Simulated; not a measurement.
# Cl4Cu4Se4Hg4, a composed functional +U: a self-consistent calculation at fixed positions

Program: an electronic-structure code (development build), plane waves with its own PAW datasets. The cell is a known structure type with other elements put in, at an estimated volume. It was generated, and needn't be a real material.

## Input

Lengths are in Å, energies in eV and positions fractional. Keys for the starting density, mixing and convergence are left out.

```yaml
crystal:
  lattice:
    - [10.103579, 0.0, 0.0]
    - [0.0, 4.27082, 0.0]
    - [0.0, 0.0, 9.167603]
  atoms:
    - { symbol: Cl, position: [0.25, 0.0, 0.4623] }
    - { symbol: Cl, position: [0.75, 0.0, 0.5377] }
    - { symbol: Cu, position: [0.0925, 0.0, 0.2163] }
    - { symbol: Cu, position: [0.4075, 0.0, 0.2163] }
    - { symbol: Cu, position: [0.5925, 0.0, 0.7837] }
    - { symbol: Cu, position: [0.9075, 0.0, 0.7837] }
    - { symbol: Cl, position: [0.25, 0.0, 0.0188] }
    - { symbol: Cl, position: [0.75, 0.0, 0.9812] }
    - { symbol: Se, position: [0.0078, 0.5, 0.7659] }
    - { symbol: Se, position: [0.4922, 0.5, 0.7659] }
    - { symbol: Se, position: [0.5078, 0.5, 0.2341] }
    - { symbol: Se, position: [0.9922, 0.5, 0.2341] }
    - { symbol: Hg, position: [0.25, 0.5, 0.78217] }
    - { symbol: Hg, position: [0.75, 0.5, 0.21783] }
    - { symbol: Hg, position: [0.0, 0.5, 0.5] }
    - { symbol: Hg, position: [0.5, 0.5, 0.5] }
kpoints:
  mp_grid: { grid: [2, 4, 2], shift: [0.0, 0.5, 0.0] }
magnetization:
  spin_polarized: false
scf:
  occupations: { method: fermi_dirac }
  lower_state_search: "off"
hamiltonian:
  pseudopotentials: { kind: paw }
  xc: { exchange: r2scan, correlation: pbesol }
  hubbard:
    projectors: all-electron-ortho-atomic
    sites: [{ species: Cu, l: d, u: 4.61, j: 0.99 }]
basis:
  ecutwfc: 500
```

## Result

- Free energy: -108200.5851 eV per cell, -6762.5366 eV per atom (its zero depends on the PAW datasets)
- Energy extrapolated to zero smearing: -108200.5851 eV per cell
- Valence electrons: 248
- k-points at the start of the run: 8
- Spin: not polarised

Electrons near each atom are the smooth valence density's integral over a sphere (radii in Å: Cl 1.28, Cu 1.40, Se 1.40, Hg 1.40). The spheres may overlap, only waves up to 11 Å⁻¹ are summed, and the values aren't ionic charges.

| Atom | Electrons |
|---|---|
| Cl 1 | 6.18 |
| Cl 2 | 6.18 |
| Cu 3 | 18.47 |
| Cu 4 | 18.47 |
| Cu 5 | 18.47 |
| Cu 6 | 18.47 |
| Cl 7 | 6.26 |
| Cl 8 | 6.26 |
| Se 9 | 15.29 |
| Se 10 | 15.29 |
| Se 11 | 15.29 |
| Se 12 | 15.29 |
| Hg 13 | 18.61 |
| Hg 14 | 18.61 |
| Hg 15 | 18.59 |
| Hg 16 | 18.59 |

Eigenvalues of the Hubbard occupation matrices (for one spin):

- Cu 3 3d: 0.98 0.99 0.99 0.99 1.00
- Cu 4 3d: 0.98 0.99 0.99 0.99 1.00
- Cu 5 3d: 0.98 0.99 0.99 0.99 1.00
- Cu 6 3d: 0.98 0.99 0.99 0.99 1.00

Long-wave Fourier components of the smooth valence density, as its integral over the cell times exp(-iG·r), in electrons:

| h k l | d, Å | Re | Im |
|---|---|---|---|
| 0 0 1 | 9.168 | -8.32 | 0.00 |
| 1 0 1 | 6.789 | -4.72 | 0.00 |
| 1 0 -1 | 6.789 | 4.72 | 0.00 |
| 2 0 0 | 5.052 | 59.6 | 0.00 |
| 0 0 2 | 4.584 | -91.0 | 0.00 |
| 2 0 1 | 4.425 | -27.2 | 0.00 |
| 2 0 -1 | 4.425 | -27.2 | 0.00 |
| 0 1 0 | 4.271 | -27.9 | 0.00 |
| 1 0 2 | 4.174 | -0.02 | 0.00 |
| 1 0 -2 | 4.174 | 0.02 | 0.00 |
| 0 1 1 | 3.871 | 32.4 | 0.00 |
| 0 1 -1 | 3.871 | 32.4 | 0.00 |
| 1 1 1 | 3.615 | -67.0 | 0.00 |
| 1 1 -1 | 3.615 | 67.0 | 0.00 |

This state isn't known to be the ground state.
